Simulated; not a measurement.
# Na4O8Ge2Co2, PBE: a self-consistent calculation at fixed positions

Program: an electronic-structure code (development build), plane waves with its own PAW datasets. The cell is a crystal's, with a point defect. It was generated, and needn't be a real material.

## Input

Lengths are in Å, energies in eV and positions fractional. Keys for the starting density, mixing and convergence are left out.

```yaml
crystal:
  lattice:
    - [5.195581, 0.010136, -0.016466]
    - [0.01266, 7.145917, 0.027337]
    - [-0.017326, 0.021348, 5.524114]
  atoms:
    - { symbol: Na, position: [0.492458, 0.232879, 0.307089] }
    - { symbol: Na, position: [0.967723, 0.749322, 0.673] }
    - { symbol: O, position: [0.903459, 0.236563, 0.367252] }
    - { symbol: O, position: [0.38825, 0.716741, 0.644169] }
    - { symbol: O, position: [0.414354, 0.579647, 0.14292] }
    - { symbol: O, position: [0.908187, 0.06517, 0.875501] }
    - { symbol: O, position: [0.376794, 0.968509, 0.19186] }
    - { symbol: Ge, position: [0.850734, 0.453152, 0.792866] }
    - { symbol: Na, position: [0.013153, 0.527941, 0.188143] }
    - { symbol: Na, position: [0.413925, 0.005153, 0.834872] }
    - { symbol: Co, position: [0.005904, 0.98264, 0.22732], spin: 3.0 }
    - { symbol: Co, position: [0.481682, 0.505588, 0.764395], spin: 3.0 }
    - { symbol: O, position: [0.822177, 0.793684, 0.283823] }
    - { symbol: O, position: [0.323338, 0.265573, 0.688314] }
    - { symbol: O, position: [0.013865, 0.24295, 0.686976] }
    - { symbol: Ge, position: [0.498979, 0.738173, 0.309137] }
kpoints:
  mp_grid: { grid: [4, 3, 3], shift: [0.0, 0.0, 0.0] }
magnetization:
  spin_polarized: true
scf:
  occupations: { method: gaussian, width: 0.0339 }
hamiltonian:
  pseudopotentials: { kind: paw }
  xc: pbe
total_charge: 2
basis:
  ecutwfc: 420
```

## Result

- Free energy: -29329.5366 eV per cell, -1833.0960 eV per atom (its zero depends on the PAW datasets)
- Energy extrapolated to zero smearing: -29329.5365 eV per cell
- Valence electrons: 144
- k-points at the start of the run: 19
- Spin: collinear
- Total spin moment of the cell: about 6.0 μB

Electrons near each atom are the smooth valence density's integral over a sphere (radii in Å: Na 1.40, O 0.95, Ge 1.40, Co 1.39). The spheres may overlap, only waves up to 11 Å⁻¹ are summed, and the values aren't ionic charges. The spin moments are the program's own, from other spheres that don't overlap.

| Atom | Electrons | Spin moment, μB |
|---|---|---|
| Na 1 | 8.53 | 0.00 |
| Na 2 | 8.56 | 0.00 |
| O 3 | 5.41 | 0.47 |
| O 4 | 5.71 | 0.15 |
| O 5 | 5.92 | 0.06 |
| O 6 | 5.39 | 0.08 |
| O 7 | 5.68 | 0.21 |
| Ge 8 | 13.66 | -0.03 |
| Na 9 | 8.59 | 0.00 |
| Na 10 | 8.67 | 0.00 |
| Co 11 | 17.09 | 2.40 |
| Co 12 | 17.53 | 1.53 |
| O 13 | 5.87 | 0.17 |
| O 14 | 5.49 | 0.14 |
| O 15 | 5.47 | 0.00 |
| Ge 16 | 15.30 | 0.01 |

Long-wave Fourier components of the smooth valence density, as its integral over the cell times exp(-iG·r), in electrons:

| h k l | d, Å | Re | Im |
|---|---|---|---|
| 0 1 0 | 7.146 | -5.89 | 8.18 |
| 0 0 1 | 5.524 | -0.06 | -1.08 |
| 1 0 0 | 5.196 | -2.53 | -0.67 |
| 0 1 1 | 4.387 | 14.6 | -27.6 |
| 0 1 -1 | 4.354 | -11.7 | 24.7 |
| 1 1 0 | 4.210 | 15.4 | -15.7 |
| 1 -1 0 | 4.195 | 13.7 | 1.89 |
| 1 0 -1 | 3.796 | 2.28 | 5.71 |
| 1 0 1 | 3.773 | 2.12 | -6.82 |
| 0 2 0 | 3.573 | 12.6 | -3.91 |
| 1 -1 -1 | 3.356 | -11.8 | -2.06 |
| 1 1 -1 | 3.349 | -4.80 | -1.10 |
| 1 1 1 | 3.347 | 5.76 | -2.48 |
| 1 -1 1 | 3.325 | 4.57 | -5.34 |

This state isn't known to be the ground state.
